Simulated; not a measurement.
# PrCd, PBE: a self-consistent calculation at fixed positions

Program: an electronic-structure code (development build), plane waves with its own PAW datasets. The cell is a known structure type with other elements put in, at an estimated volume. It was generated, and needn't be a real material.

## Input

Lengths are in Å, energies in eV and positions fractional. Keys for the starting density, mixing and convergence are left out.

```yaml
crystal:
  lattice:
    - [3.84658, 0.0, 0.0]
    - [0.0, 3.84658, 0.0]
    - [0.0, 0.0, 3.84658]
  atoms:
    - { symbol: Pr, position: [0.5, 0.5, 0.5] }
    - { symbol: Cd, position: [0.0, 0.0, 0.0] }
kpoints:
  mp_grid: { grid: [5, 5, 5], shift: [0.0, 0.0, 0.0] }
magnetization:
  spin_polarized: false
scf:
  occupations: { method: fermi_dirac }
  lower_state_search: "off"
hamiltonian:
  pseudopotentials: { kind: paw }
  xc: pbe
basis:
  ecutwfc: 420
```

## Result

- Free energy: -15188.9305 eV per cell, -7594.4653 eV per atom (its zero depends on the PAW datasets)
- Energy extrapolated to zero smearing: -15188.6732 eV per cell
- Valence electrons: 33
- k-points at the start of the run: 10
- Spin: not polarised

Electrons near each atom are the smooth valence density's integral over a sphere (radii in Å: Pr 1.40, Cd 1.40). The spheres may overlap, only waves up to 11 Å⁻¹ are summed, and the values aren't ionic charges.

| Atom | Electrons |
|---|---|
| Pr 1 | 10.40 |
| Cd 2 | 18.81 |

Long-wave Fourier components of the smooth valence density, as its integral over the cell times exp(-iG·r), in electrons:

| h k l | d, Å | Re | Im |
|---|---|---|---|
| 0 0 1 | 3.847 | 8.06 | 0.00 |
| 0 1 0 | 3.847 | 8.06 | 0.00 |
| 1 0 0 | 3.847 | 8.06 | 0.00 |
| 0 1 1 | 2.720 | 17.3 | 0.00 |
| 0 1 -1 | 2.720 | 17.3 | 0.00 |
| 1 0 1 | 2.720 | 17.3 | 0.00 |
| 1 0 -1 | 2.720 | 17.3 | 0.00 |
| 1 1 0 | 2.720 | 17.3 | 0.00 |
| 1 -1 0 | 2.720 | 17.3 | 0.00 |
| 1 1 1 | 2.221 | 7.00 | 0.00 |
| 1 1 -1 | 2.221 | 7.00 | 0.00 |
| 1 -1 1 | 2.221 | 7.00 | 0.00 |
| 1 -1 -1 | 2.221 | 7.00 | 0.00 |
| 0 0 2 | 1.923 | 10.9 | 0.00 |

This state isn't known to be the ground state.
